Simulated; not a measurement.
# O2SeGd2, PBE: a self-consistent calculation at fixed positions

Program: an electronic-structure code (development build), plane waves with its own PAW datasets. The cell is a known structure type with other elements put in, then strained and with its atoms displaced. It was generated, and needn't be a real material.

## Input

Lengths are in Å, energies in eV and positions fractional. Keys for the starting density, mixing and convergence are left out.

```yaml
crystal:
  lattice:
    - [3.989532, 0.004672, -0.017672]
    - [-1.99072, 3.442162, 0.028222]
    - [-0.030992, 0.039258, 6.995631]
  atoms:
    - { symbol: O, position: [0.336694, 0.668187, 0.614933] }
    - { symbol: O, position: [0.674369, 0.343497, 0.381218] }
    - { symbol: Se, position: [0.000978, 0.00889, 0.993645] }
    - { symbol: Gd, position: [0.320282, 0.658102, 0.289128] }
    - { symbol: Gd, position: [0.670364, 0.33037, 0.710281] }
kpoints:
  mp_grid: { grid: [5, 5, 3], shift: [0.5, 0.5, 0.0] }
magnetization:
  spin_polarized: false
scf:
  occupations: { method: fermi_dirac }
  lower_state_search: "off"
hamiltonian:
  pseudopotentials: { kind: paw }
  xc: pbe
basis:
  ecutwfc: 420
```

## Result

- Free energy: -25263.4889 eV per cell, -5052.6978 eV per atom (its zero depends on the PAW datasets)
- Energy extrapolated to zero smearing: -25262.7025 eV per cell
- Valence electrons: 64
- k-points at the start of the run: 38
- Spin: not polarised

Electrons near each atom are the smooth valence density's integral over a sphere (radii in Å: O 0.95, Se 1.40, Gd 1.40). The spheres may overlap, only waves up to 11 Å⁻¹ are summed, and the values aren't ionic charges.

| Atom | Electrons |
|---|---|
| O 1 | 5.63 |
| O 2 | 5.63 |
| Se 3 | 15.04 |
| Gd 4 | 15.83 |
| Gd 5 | 15.82 |

Long-wave Fourier components of the smooth valence density, as its integral over the cell times exp(-iG·r), in electrons:

| h k l | d, Å | Re | Im |
|---|---|---|---|
| 0 0 1 | 6.995 | -1.50 | 0.48 |
| 0 0 2 | 3.498 | -7.80 | 0.91 |
| 1 0 0 | 3.456 | -3.58 | -0.21 |
| 1 -1 0 | 3.449 | -5.39 | 0.67 |
| 0 1 0 | 3.444 | -5.37 | -0.91 |
| 1 -1 -1 | 3.110 | 5.05 | 0.15 |
| 0 1 1 | 3.104 | 30.2 | 0.65 |
| 1 0 -1 | 3.101 | 30.2 | 0.16 |
| 1 0 1 | 3.096 | 3.74 | -0.33 |
| 1 -1 1 | 3.077 | 29.5 | 0.87 |
| 0 1 -1 | 3.076 | 4.83 | -2.03 |
| 1 -1 -2 | 2.472 | 17.5 | -0.28 |
| 0 1 2 | 2.468 | 16.4 | 0.18 |
| 1 0 -2 | 2.461 | 15.2 | -1.19 |

This state isn't known to be the ground state.
